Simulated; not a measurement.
# Na6Mo2O6N2, PBE: a self-consistent calculation at fixed positions

Program: an electronic-structure code (development build), plane waves with its own PAW datasets. The cell is strained, with displaced atoms. It was generated, and needn't be a real material.

## Input

Lengths are in Å, energies in eV and positions fractional. Keys for the starting density, mixing and convergence are left out.

```yaml
crystal:
  lattice:
    - [7.09625, -0.099324, 0.189161]
    - [-0.085665, 6.230282, 0.027728]
    - [0.147192, 0.025016, 5.494147]
  atoms:
    - { symbol: Na, position: [0.266879, 0.322074, 0.970804] }
    - { symbol: Na, position: [0.275649, 0.669052, 0.513063] }
    - { symbol: Na, position: [0.738751, 0.355879, 0.026809] }
    - { symbol: Na, position: [0.723361, 0.679677, 0.461079] }
    - { symbol: Mo, position: [0.005517, 0.784368, 0.004184] }
    - { symbol: Mo, position: [0.482344, 0.231087, 0.522363] }
    - { symbol: O, position: [0.218541, 0.702274, 0.90971] }
    - { symbol: O, position: [0.2729, 0.345707, 0.367942] }
    - { symbol: O, position: [0.79287, 0.666058, 0.88957] }
    - { symbol: O, position: [0.707772, 0.301475, 0.386807] }
    - { symbol: Na, position: [0.504335, 0.858317, 0.973282] }
    - { symbol: Na, position: [0.991225, 0.180815, 0.48938] }
    - { symbol: "N", position: [0.532165, 0.165418, 0.836906] }
    - { symbol: "N", position: [0.980387, 0.841836, 0.356615] }
    - { symbol: O, position: [0.008185, 0.115699, 0.926933] }
    - { symbol: O, position: [0.496025, 0.886457, 0.391523] }
kpoints:
  mp_grid: { grid: [3, 3, 4], shift: [0.0, 0.5, 0.5] }
magnetization:
  spin_polarized: false
scf:
  occupations: { method: fermi_dirac, width: 0.0774 }
  lower_state_search: "off"
hamiltonian:
  pseudopotentials: { kind: paw }
  xc: pbe
basis:
  ecutwfc: 420
```

## Result

- Free energy: -23006.8790 eV per cell, -1437.9299 eV per atom (its zero depends on the PAW datasets)
- Energy extrapolated to zero smearing: -23006.8787 eV per cell
- Valence electrons: 128
- k-points at the start of the run: 18
- Spin: not polarised

Electrons near each atom are the smooth valence density's integral over a sphere (radii in Å: Na 1.40, Mo 1.40, O 0.95, N 1.02). The spheres may overlap, only waves up to 11 Å⁻¹ are summed, and the values aren't ionic charges.

| Atom | Electrons |
|---|---|
| Na 1 | 8.58 |
| Na 2 | 8.62 |
| Na 3 | 8.79 |
| Na 4 | 8.62 |
| Mo 5 | 13.85 |
| Mo 6 | 13.49 |
| O 7 | 5.89 |
| O 8 | 5.67 |
| O 9 | 5.74 |
| O 10 | 5.76 |
| Na 11 | 8.57 |
| Na 12 | 8.44 |
| N 13 | 4.89 |
| N 14 | 4.70 |
| O 15 | 5.54 |
| O 16 | 5.53 |

Long-wave Fourier components of the smooth valence density, as its integral over the cell times exp(-iG·r), in electrons:

| h k l | d, Å | Re | Im |
|---|---|---|---|
| 1 0 0 | 7.087 | -3.61 | -0.16 |
| 0 1 0 | 6.228 | 0.72 | -0.36 |
| 0 0 1 | 5.488 | 1.21 | -1.14 |
| 1 -1 0 | 4.745 | 1.59 | -11.2 |
| 1 1 0 | 4.614 | 0.86 | 10.8 |
| 1 0 1 | 4.456 | 17.7 | -1.60 |
| 1 0 -1 | 4.231 | 9.63 | 1.57 |
| 0 1 1 | 4.138 | 0.75 | 11.7 |
| 0 1 -1 | 4.097 | 2.15 | 8.97 |
| 1 -1 1 | 3.640 | -1.66 | -9.04 |
| 1 1 1 | 3.608 | -3.94 | -0.84 |
| 2 0 0 | 3.543 | 3.31 | 0.83 |
| 1 -1 -1 | 3.540 | -3.75 | -4.81 |
| 1 1 -1 | 3.460 | 0.19 | 1.60 |

This state isn't known to be the ground state.
